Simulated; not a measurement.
# Ge2, a composed functional: a self-consistent calculation at fixed positions

Program: an electronic-structure code (development build), plane waves with its own PAW datasets. The cell matches entry 9011050 of the Crystallography Open Database, at 0.998 times its volume per atom.

## Input

Lengths are in Å, energies in eV and positions fractional. Keys for the starting density, mixing and convergence are left out.

```yaml
crystal:
  lattice:
    - [0.0, 2.827198, 2.827198]
    - [2.827198, 0.0, 2.827198]
    - [2.827198, 2.827198, 0.0]
  atoms:
    - { symbol: Ge, position: [0.0, 0.0, 0.0] }
    - { symbol: Ge, position: [0.25, 0.25, 0.25] }
kpoints:
  mp_grid: { grid: [6, 6, 6], shift: [0.0, 0.0, 0.0] }
magnetization:
  spin_polarized: false
scf:
  occupations: { method: fermi_dirac }
  lower_state_search: "off"
hamiltonian:
  pseudopotentials: { kind: paw }
  xc: { exchange: r2scan, correlation: pbe }
basis:
  ecutwfc: 500
```

## Result

- Free energy: -8604.7329 eV per cell, -4302.3664 eV per atom (its zero depends on the PAW datasets)
- Energy extrapolated to zero smearing: -8604.7326 eV per cell
- Valence electrons: 28
- k-points at the start of the run: 16
- Spin: not polarised

Electrons near each atom are the smooth valence density's integral over a sphere (radii in Å: Ge 1.40). The spheres may overlap, only waves up to 11 Å⁻¹ are summed, and the values aren't ionic charges.

| Atom | Electrons |
|---|---|
| Ge 1 | 13.05 |
| Ge 2 | 13.05 |

Long-wave Fourier components of the smooth valence density, as its integral over the cell times exp(-iG·r), in electrons:

| h k l | d, Å | Re | Im |
|---|---|---|---|
| 0 0 1 | 3.265 | 10.2 | -10.2 |
| 0 1 0 | 3.265 | 10.2 | -10.2 |
| 1 0 0 | 3.265 | 10.2 | -10.2 |
| 1 1 1 | 3.265 | 10.2 | 10.2 |
| 1 2 1 | 1.999 | 14.5 | 0.00 |
| 2 1 1 | 1.999 | 14.5 | 0.00 |
| 0 1 -1 | 1.999 | 14.5 | 0.00 |
| 1 0 -1 | 1.999 | 14.5 | 0.00 |
| 1 1 2 | 1.999 | 14.5 | 0.00 |
| 1 -1 0 | 1.999 | 14.5 | 0.00 |
| 0 1 2 | 1.705 | 6.28 | 6.28 |
| 0 2 1 | 1.705 | 6.28 | 6.28 |
| 1 0 2 | 1.705 | 6.28 | 6.28 |
| 1 1 -1 | 1.705 | 6.28 | -6.28 |

This state isn't known to be the ground state.
